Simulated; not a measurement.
# SrZrO3, r2SCAN: a self-consistent calculation at fixed positions

Program: an electronic-structure code (development build), plane waves with its own PAW datasets. The cell is a known structure type with other elements put in, at an estimated volume. It was generated, and needn't be a real material.

## Input

Lengths are in Å, energies in eV and positions fractional. Keys for the starting density, mixing and convergence are left out.

```yaml
crystal:
  lattice:
    - [4.009529, 0.0, 0.0]
    - [0.0, 4.009529, 0.0]
    - [0.0, 0.0, 4.009529]
  atoms:
    - { symbol: Sr, position: [0.0, 0.0, 0.0] }
    - { symbol: Zr, position: [0.5, 0.5, 0.5] }
    - { symbol: O, position: [0.5, 0.5, 0.0] }
    - { symbol: O, position: [0.0, 0.5, 0.5] }
    - { symbol: O, position: [0.5, 0.0, 0.5] }
kpoints:
  mp_grid: { grid: [5, 5, 5], shift: [0.0, 0.0, 0.0] }
magnetization:
  spin_polarized: false
scf:
  occupations: { method: gaussian, width: 0.1466 }
  lower_state_search: "off"
hamiltonian:
  pseudopotentials: { kind: paw }
  xc: r2scan
basis:
  ecutwfc: 500
```

## Result

- Free energy: -9465.3999 eV per cell, -1893.0800 eV per atom (its zero depends on the PAW datasets)
- Energy extrapolated to zero smearing: -9465.3999 eV per cell
- Valence electrons: 40
- k-points at the start of the run: 10
- Spin: not polarised

Electrons near each atom are the smooth valence density's integral over a sphere (radii in Å: Sr 1.40, Zr 1.40, O 0.95). The spheres may overlap, only waves up to 11 Å⁻¹ are summed, and the values aren't ionic charges.

| Atom | Electrons |
|---|---|
| Sr 1 | 8.01 |
| Zr 2 | 11.00 |
| O 3 | 5.85 |
| O 4 | 5.85 |
| O 5 | 5.85 |

Long-wave Fourier components of the smooth valence density, as its integral over the cell times exp(-iG·r), in electrons:

| h k l | d, Å | Re | Im |
|---|---|---|---|
| 0 0 1 | 4.010 | -6.81 | 0.00 |
| 0 1 0 | 4.010 | -6.81 | 0.00 |
| 1 0 0 | 4.010 | -6.81 | 0.00 |
| 0 1 1 | 2.835 | 5.41 | 0.00 |
| 0 1 -1 | 2.835 | 5.41 | 0.00 |
| 1 0 1 | 2.835 | 5.41 | 0.00 |
| 1 0 -1 | 2.835 | 5.41 | 0.00 |
| 1 1 0 | 2.835 | 5.41 | 0.00 |
| 1 -1 0 | 2.835 | 5.41 | 0.00 |
| 1 1 1 | 2.315 | 10.1 | 0.00 |
| 1 1 -1 | 2.315 | 10.1 | 0.00 |
| 1 -1 1 | 2.315 | 10.1 | 0.00 |
| 1 -1 -1 | 2.315 | 10.1 | 0.00 |
| 0 0 2 | 2.005 | 14.8 | 0.00 |

This state isn't known to be the ground state.
